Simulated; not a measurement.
# Cu3S2Fe2O2Sb3Ti2, a composed functional: a self-consistent calculation at fixed positions

Program: an electronic-structure code (development build), plane waves with its own PAW datasets. The cell is a stack of two films. It was generated, and needn't be a real material.

## Input

Lengths are in Å, energies in eV and positions fractional. Keys for the starting density, mixing and convergence are left out.

```yaml
crystal:
  lattice:
    - [3.947269, 0.002277, -0.028179]
    - [0.002277, 3.916844, -0.070546]
    - [-0.126725, -0.31726, 17.635447]
  atoms:
    - { symbol: Cu, position: [0.691, 0.086652, 0.123366] }
    - { symbol: Cu, position: [0.180044, 0.508746, 0.141648] }
    - { symbol: S, position: [0.153567, 0.021688, 0.066526] }
    - { symbol: S, position: [0.706526, 0.518855, 0.211987] }
    - { symbol: Fe, position: [0.161924, 0.585432, 0.390998] }
    - { symbol: Fe, position: [0.684378, 0.015693, 0.386241] }
    - { symbol: O, position: [0.15596, 0.017183, 0.337328] }
    - { symbol: O, position: [0.655299, 0.55078, 0.420432] }
    - { symbol: Sb, position: [0.973632, 0.641405, 0.617938] }
    - { symbol: Sb, position: [0.446536, 0.070242, 0.729998] }
    - { symbol: Ti, position: [0.929995, 0.582748, 0.782315] }
    - { symbol: Ti, position: [0.445958, 0.121623, 0.561407] }
    - { symbol: Sb, position: [0.467058, 0.607751, 0.928497] }
    - { symbol: Cu, position: [0.947028, 0.079449, 0.918595] }
kpoints:
  mp_grid: { grid: [5, 5, 1], shift: [0.5, 0.5, 0.0] }
magnetization:
  spin_polarized: false
scf:
  occupations: { method: methfessel_paxton, width: 0.1466 }
  lower_state_search: "off"
hamiltonian:
  pseudopotentials: { kind: paw }
  xc:
    exchange: { pbe: { weight: 1.0, kappa: 0.594, mu: 0.2656 } }
    correlation: pbesol
basis:
  ecutwfc: 420
```

## Result

- Free energy: -56486.7220 eV per cell, -4034.7659 eV per atom (its zero depends on the PAW datasets)
- Energy extrapolated to zero smearing: -56486.7236 eV per cell
- Valence electrons: 182
- k-points at the start of the run: 13
- Spin: not polarised

Electrons near each atom are the smooth valence density's integral over a sphere (radii in Å: Cu 1.40, S 1.32, Fe 1.40, O 0.95, Sb 1.40, Ti 1.40). The spheres may overlap, only waves up to 11 Å⁻¹ are summed, and the values aren't ionic charges.

| Atom | Electrons |
|---|---|
| Cu 1 | 18.86 |
| Cu 2 | 18.73 |
| S 3 | 5.49 |
| S 4 | 5.26 |
| Fe 5 | 15.62 |
| Fe 6 | 15.60 |
| O 7 | 5.48 |
| O 8 | 5.58 |
| Sb 9 | 13.18 |
| Sb 10 | 13.18 |
| Ti 11 | 10.63 |
| Ti 12 | 10.55 |
| Sb 13 | 13.00 |
| Cu 14 | 18.34 |

Long-wave Fourier components of the smooth valence density, as its integral over the cell times exp(-iG·r), in electrons:

| h k l | d, Å | Re | Im |
|---|---|---|---|
| 0 0 1 | 17.625 | 7.98 | -8.07 |
| 0 0 2 | 8.813 | 4.65 | 3.12 |
| 0 0 3 | 5.875 | -3.68 | -23.2 |
| 0 0 4 | 4.406 | -64.8 | 28.2 |
| 1 0 0 | 3.947 | 8.65 | 3.96 |
| 0 1 0 | 3.915 | 7.11 | 0.01 |
| 1 0 -1 | 3.863 | 9.05 | 1.35 |
| 0 1 -1 | 3.851 | 7.37 | -15.7 |
| 1 0 1 | 3.840 | 6.61 | 4.34 |
| 0 1 1 | 3.793 | 0.57 | -6.05 |
| 0 1 -2 | 3.627 | 17.9 | -7.52 |
| 1 0 -2 | 3.622 | 3.62 | -3.69 |
| 1 0 2 | 3.583 | -7.85 | 7.00 |
| 0 1 2 | 3.531 | -3.54 | 4.28 |

This state isn't known to be the ground state.
